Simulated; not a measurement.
# YRh3Si, a composed functional: a self-consistent calculation at fixed positions

Program: an electronic-structure code (development build), plane waves with its own PAW datasets. The cell is a known structure type with other elements put in, at an estimated volume. It was generated, and needn't be a real material.

## Input

Lengths are in Å, energies in eV and positions fractional. Keys for the starting density, mixing and convergence are left out.

```yaml
crystal:
  lattice:
    - [4.326475, 0.0, 0.0]
    - [0.0, 4.326475, 0.0]
    - [0.0, 0.0, 4.326475]
  atoms:
    - { symbol: "Y", position: [0.0, 0.0, 0.0] }
    - { symbol: Rh, position: [0.0, 0.5, 0.5] }
    - { symbol: Rh, position: [0.5, 0.0, 0.5] }
    - { symbol: Rh, position: [0.5, 0.5, 0.0] }
    - { symbol: Si, position: [0.5, 0.5, 0.5] }
kpoints:
  mp_grid: { grid: [4, 4, 4], shift: [0.0, 0.0, 0.0] }
magnetization:
  spin_polarized: false
scf:
  occupations: { method: fermi_dirac }
  lower_state_search: "off"
hamiltonian:
  pseudopotentials: { kind: paw }
  xc: { exchange: slater, correlation: lda }
basis:
  ecutwfc: 420
```

## Result

- Free energy: -23193.1820 eV per cell, -4638.6364 eV per atom (its zero depends on the PAW datasets)
- Energy extrapolated to zero smearing: -23193.1743 eV per cell
- Valence electrons: 66
- k-points at the start of the run: 10
- Spin: not polarised

Electrons near each atom are the smooth valence density's integral over a sphere (radii in Å: Y 1.40, Rh 1.40, Si 1.40). The spheres may overlap, only waves up to 11 Å⁻¹ are summed, and the values aren't ionic charges.

| Atom | Electrons |
|---|---|
| Y 1 | 8.86 |
| Rh 2 | 16.59 |
| Rh 3 | 16.59 |
| Rh 4 | 16.59 |
| Si 5 | 5.55 |

Long-wave Fourier components of the smooth valence density, as its integral over the cell times exp(-iG·r), in electrons:

| h k l | d, Å | Re | Im |
|---|---|---|---|
| 0 0 1 | 4.327 | -8.33 | 0.00 |
| 0 1 0 | 4.327 | -8.33 | 0.00 |
| 1 0 0 | 4.327 | -8.33 | 0.00 |
| 0 1 1 | 3.059 | -4.44 | 0.00 |
| 0 1 -1 | 3.059 | -4.44 | 0.00 |
| 1 0 1 | 3.059 | -4.44 | 0.00 |
| 1 0 -1 | 3.059 | -4.44 | 0.00 |
| 1 1 0 | 3.059 | -4.44 | 0.00 |
| 1 -1 0 | 3.059 | -4.44 | 0.00 |
| 1 1 1 | 2.498 | 30.4 | 0.00 |
| 1 1 -1 | 2.498 | 30.4 | 0.00 |
| 1 -1 1 | 2.498 | 30.4 | 0.00 |
| 1 -1 -1 | 2.498 | 30.4 | 0.00 |
| 0 0 2 | 2.163 | 25.9 | 0.00 |

This state isn't known to be the ground state.
